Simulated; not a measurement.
# SnPd, r2SCAN: a self-consistent calculation at fixed positions

Program: an electronic-structure code (development build), plane waves with its own PAW datasets. The cell is a known structure type with other elements put in, at an estimated volume. It was generated, and needn't be a real material.

## Input

Lengths are in Å, energies in eV and positions fractional. Keys for the starting density, mixing and convergence are left out.

```yaml
crystal:
  lattice:
    - [3.48850149, 0.0, 0.0]
    - [0.0, 3.48850149, 0.0]
    - [0.0, 0.0, 3.48850149]
  atoms:
    - { symbol: Sn, position: [0.0, 0.0, 0.0] }
    - { symbol: Pd, position: [0.5, 0.5, 0.5] }
kpoints:
  mp_grid: { grid: [5, 5, 5], shift: [0.0, 0.0, 0.0] }
magnetization:
  spin_polarized: false
scf:
  occupations: { method: fermi_dirac }
  lower_state_search: "off"
hamiltonian:
  pseudopotentials: { kind: paw }
  xc: r2scan
basis:
  ecutwfc: 500
```

## Result

- Free energy: -13024.8097 eV per cell, -6512.4048 eV per atom (its zero depends on the PAW datasets)
- Energy extrapolated to zero smearing: -13024.7914 eV per cell
- Valence electrons: 32
- k-points at the start of the run: 10
- Spin: not polarised

Electrons near each atom are the smooth valence density's integral over a sphere (radii in Å: Sn 1.40, Pd 1.40). The spheres may overlap, only waves up to 11 Å⁻¹ are summed, and the values aren't ionic charges.

| Atom | Electrons |
|---|---|
| Sn 1 | 12.11 |
| Pd 2 | 17.15 |

Long-wave Fourier components of the smooth valence density, as the integral over the cell of the density times exp(-iG·r), in electrons:

| h k l | d, Å | Re | Im |
|---|---|---|---|
| 0 0 1 | 3.489 | -3.86 | 0.00 |
| 0 1 0 | 3.489 | -3.86 | 0.00 |
| 1 0 0 | 3.489 | -3.86 | 0.00 |
| 0 1 1 | 2.467 | 16.4 | 0.00 |
| 0 1 -1 | 2.467 | 16.4 | 0.00 |
| 1 0 1 | 2.467 | 16.4 | 0.00 |
| 1 0 -1 | 2.467 | 16.4 | 0.00 |
| 1 1 0 | 2.467 | 16.4 | 0.00 |
| 1 -1 0 | 2.467 | 16.4 | 0.00 |
| 1 1 1 | 2.014 | -2.22 | 0.00 |
| 1 1 -1 | 2.014 | -2.22 | 0.00 |
| 1 -1 1 | 2.014 | -2.22 | 0.00 |
| 1 -1 -1 | 2.014 | -2.22 | 0.00 |
| 0 0 2 | 1.744 | 10.2 | 0.00 |

This state isn't known to be the ground state.
